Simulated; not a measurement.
# KCrF6Cs2, a composed functional: a self-consistent calculation at fixed positions

Program: an electronic-structure code (development build), plane waves with its own PAW datasets. The cell is disordered. It was generated, and needn't be a real material.

## Input

Lengths are in Å, energies in eV and positions fractional. Keys for the starting density, mixing and convergence are left out.

```yaml
crystal:
  lattice:
    - [5.606432, 0.608287, 0.253694]
    - [0.133395, 6.521087, -0.258082]
    - [0.350001, -0.911359, 5.440185]
  atoms:
    - { symbol: K, position: [0.495944, 0.289993, 0.550145] }
    - { symbol: Cr, position: [0.702493, 0.033688, 0.042201] }
    - { symbol: F, position: [0.488226, 0.531986, 0.250691] }
    - { symbol: F, position: [0.411476, 0.529701, 0.974987] }
    - { symbol: F, position: [0.582612, 0.740867, 0.157031] }
    - { symbol: F, position: [0.875663, 0.067783, 0.603933] }
    - { symbol: F, position: [0.06761, 0.278679, 0.729052] }
    - { symbol: F, position: [0.806909, 0.763582, 0.743327] }
    - { symbol: Cs, position: [0.274395, 0.849057, 0.738422] }
    - { symbol: Cs, position: [0.987419, 0.479492, 0.230389] }
kpoints:
  mp_grid: { grid: [3, 3, 4], shift: [0.5, 0.5, 0.5] }
magnetization:
  spin_polarized: false
scf:
  occupations: { method: fermi_dirac, width: 0.0134 }
  lower_state_search: "off"
hamiltonian:
  pseudopotentials: { kind: paw }
  xc: { exchange: slater, correlation: lda }
basis:
  ecutwfc: 420
```

## Result

- Free energy: -20582.8672 eV per cell, -2058.2867 eV per atom (its zero depends on the PAW datasets)
- Energy extrapolated to zero smearing: -20582.8508 eV per cell
- Valence electrons: 83
- k-points at the start of the run: 18
- Spin: not polarised

Electrons near each atom are the smooth valence density's integral over a sphere (radii in Å: K 1.40, Cr 1.40, F 0.96, Cs 1.40). The spheres may overlap, only waves up to 11 Å⁻¹ are summed, and the values aren't ionic charges.

| Atom | Electrons |
|---|---|
| K 1 | 7.91 |
| Cr 2 | 12.67 |
| F 3 | 6.68 |
| F 4 | 6.65 |
| F 5 | 6.62 |
| F 6 | 6.58 |
| F 7 | 6.61 |
| F 8 | 6.60 |
| Cs 9 | 6.70 |
| Cs 10 | 6.70 |

Long-wave Fourier components of the smooth valence density, as its integral over the cell times exp(-iG·r), in electrons:

| h k l | d, Å | Re | Im |
|---|---|---|---|
| 0 1 0 | 6.322 | -0.60 | 1.30 |
| 1 0 0 | 5.561 | -10.2 | 13.0 |
| 0 0 1 | 5.375 | 8.58 | 5.53 |
| 0 1 -1 | 4.617 | -3.67 | -2.67 |
| 1 1 0 | 4.520 | 4.77 | 8.37 |
| 1 0 1 | 4.115 | -4.26 | 19.2 |
| 1 -1 0 | 3.899 | 11.1 | 22.6 |
| 0 1 1 | 3.717 | 4.96 | 21.4 |
| 1 0 -1 | 3.655 | -12.7 | -8.49 |
| 1 1 -1 | 3.563 | -1.25 | 3.31 |
| 1 -1 1 | 3.541 | 1.00 | 18.5 |
| 1 1 1 | 3.364 | -4.13 | 1.56 |
| 0 2 0 | 3.161 | 4.00 | -3.22 |
| 0 2 -1 | 3.026 | 19.4 | 10.2 |

This state isn't known to be the ground state.
